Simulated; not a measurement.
# CsCdCl3, B3LYP: a self-consistent calculation at fixed positions

Program: an electronic-structure code (development build), plane waves with its own PAW datasets. The cell is a known structure type with other elements put in, then strained and with its atoms displaced. It was generated, and needn't be a real material.

## Input

Lengths are in Å, energies in eV and positions fractional. Keys for the starting density, mixing and convergence are left out.

```yaml
crystal:
  lattice:
    - [5.691411, -0.043645, -0.001643]
    - [-0.043645, 5.28009, 0.137576]
    - [-0.001643, 0.137576, 5.544952]
  atoms:
    - { symbol: Cs, position: [0.999851, 0.024433, 0.965889] }
    - { symbol: Cd, position: [0.498896, 0.477344, 0.508876] }
    - { symbol: Cl, position: [0.965292, 0.501435, 0.507133] }
    - { symbol: Cl, position: [0.432123, 0.012907, 0.501904] }
    - { symbol: Cl, position: [0.467045, 0.487172, 0.010373] }
kpoints:
  mp_grid: { grid: [2, 3, 2], shift: [0, 0, 0] }
magnetization:
  spin_polarized: false
scf:
  occupations: { method: fermi_dirac }
hamiltonian:
  pseudopotentials: { kind: paw }
  xc: b3lyp
basis:
  ecutwfc: 420
```

## Result

The hybrid ran on the mesh above. Its free energy and density were then corrected to a 3×4×3 mesh, by adding the change that a BLYP run showed between the two meshes.

- Free energy: -17217.5469 eV per cell, -3443.5094 eV per atom (its zero depends on the PAW datasets)
- Valence electrons: 50
- k-points at the start of the run: 8
- Spin: not polarised

Electrons near each atom are the smooth valence density's integral over a sphere (radii in Å: Cs 1.40, Cd 1.40, Cl 1.28). The spheres may overlap, only waves up to 11 Å⁻¹ are summed, and the values aren't ionic charges.

| Atom | Electrons |
|---|---|
| Cs 1 | 6.67 |
| Cd 2 | 18.45 |
| Cl 3 | 6.20 |
| Cl 4 | 6.23 |
| Cl 5 | 6.20 |

Long-wave Fourier components of the smooth valence density, as its integral over the cell times exp(-iG·r), in electrons:

| h k l | d, Å | Re | Im |
|---|---|---|---|
| 1 0 0 | 5.691 | -16.4 | -2.47 |
| 0 0 1 | 5.540 | -17.0 | 2.24 |
| 0 1 0 | 5.275 | -16.7 | -4.23 |
| 1 0 1 | 3.970 | 14.8 | 0.61 |
| 1 0 -1 | 3.969 | 15.0 | -0.56 |
| 0 1 1 | 3.921 | 15.1 | 1.75 |
| 1 -1 0 | 3.900 | 15.6 | -4.22 |
| 1 1 0 | 3.838 | 14.9 | 0.35 |
| 0 1 -1 | 3.727 | 14.2 | 1.28 |
| 1 -1 -1 | 3.247 | 0.52 | 4.73 |
| 1 1 1 | 3.211 | 0.79 | 1.67 |
| 1 -1 1 | 3.134 | 0.26 | 6.53 |
| 1 1 -1 | 3.102 | 0.11 | -0.42 |
| 2 0 0 | 2.845 | 23.7 | 5.33 |

This state isn't known to be the ground state.
